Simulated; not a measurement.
# Cd8As8, PBE: a self-consistent calculation at fixed positions

Program: an electronic-structure code (development build), plane waves with its own PAW datasets. The cell is a known structure type with other elements put in, then strained and with its atoms displaced. It was generated, and needn't be a real material.

## Input

Lengths are in Å, energies in eV and positions fractional. Keys for the starting density, mixing and convergence are left out.

```yaml
crystal:
  lattice:
    - [6.189971, 0.150616, -0.013698]
    - [0.192094, 7.903926, 0.040509]
    - [-0.018048, 0.041849, 8.260925]
  atoms:
    - { symbol: Cd, position: [0.440452, 0.108359, 0.881856] }
    - { symbol: Cd, position: [0.020999, 0.902144, 0.373453] }
    - { symbol: Cd, position: [0.943462, 0.374292, 0.126966] }
    - { symbol: Cd, position: [0.543285, 0.619211, 0.630348] }
    - { symbol: Cd, position: [0.533499, 0.867436, 0.146151] }
    - { symbol: Cd, position: [0.917283, 0.096958, 0.61181] }
    - { symbol: Cd, position: [0.053482, 0.616651, 0.878908] }
    - { symbol: Cd, position: [0.470507, 0.377284, 0.368589] }
    - { symbol: As, position: [0.150958, 0.060785, 0.105939] }
    - { symbol: As, position: [0.38, 0.915219, 0.624688] }
    - { symbol: As, position: [0.646813, 0.413194, 0.891081] }
    - { symbol: As, position: [0.846559, 0.578478, 0.386861] }
    - { symbol: As, position: [0.894729, 0.921018, 0.87309] }
    - { symbol: As, position: [0.616042, 0.058623, 0.395548] }
    - { symbol: As, position: [0.363652, 0.555157, 0.112034] }
    - { symbol: As, position: [0.093277, 0.432, 0.603529] }
kpoints:
  mp_grid: { grid: [3, 3, 2], shift: [0.5, 0.5, 0.5] }
magnetization:
  spin_polarized: false
scf:
  occupations: { method: fermi_dirac }
  lower_state_search: "off"
hamiltonian:
  pseudopotentials: { kind: paw }
  xc: pbe
basis:
  ecutwfc: 420
```

## Result

- Free energy: -104884.1686 eV per cell, -6555.2605 eV per atom (its zero depends on the PAW datasets)
- Energy extrapolated to zero smearing: -104884.1436 eV per cell
- Valence electrons: 280
- k-points at the start of the run: 9
- Spin: not polarised

Electrons near each atom are the smooth valence density's integral over a sphere (radii in Å: Cd 1.40, As 1.40). The spheres may overlap, only waves up to 11 Å⁻¹ are summed, and the values aren't ionic charges.

| Atom | Electrons |
|---|---|
| Cd 1 | 18.74 |
| Cd 2 | 18.76 |
| Cd 3 | 18.72 |
| Cd 4 | 18.76 |
| Cd 5 | 18.71 |
| Cd 6 | 18.83 |
| Cd 7 | 18.77 |
| Cd 8 | 18.74 |
| As 9 | 13.97 |
| As 10 | 13.95 |
| As 11 | 13.90 |
| As 12 | 13.95 |
| As 13 | 13.94 |
| As 14 | 14.05 |
| As 15 | 13.94 |
| As 16 | 13.86 |

Long-wave Fourier components of the smooth valence density, as its integral over the cell times exp(-iG·r), in electrons:

| h k l | d, Å | Re | Im |
|---|---|---|---|
| 0 0 1 | 8.261 | -1.53 | -2.19 |
| 0 1 0 | 7.897 | 3.71 | 2.91 |
| 1 0 0 | 6.184 | -1.46 | 6.81 |
| 0 1 1 | 5.738 | -8.27 | -1.38 |
| 0 1 -1 | 5.679 | -0.68 | -3.55 |
| 1 1 0 | 4.988 | 3.26 | -3.40 |
| 1 0 -1 | 4.962 | 0.93 | -17.2 |
| 1 0 1 | 4.939 | 1.34 | -9.08 |
| 1 -1 0 | 4.758 | -2.28 | -2.90 |
| 1 1 1 | 4.275 | -20.7 | -2.26 |
| 1 1 -1 | 4.265 | -13.5 | -5.61 |
| 1 -1 -1 | 4.141 | -20.5 | -2.75 |
| 0 0 2 | 4.130 | 12.6 | 0.84 |
| 1 -1 1 | 4.105 | -19.6 | -15.2 |

This state isn't known to be the ground state.
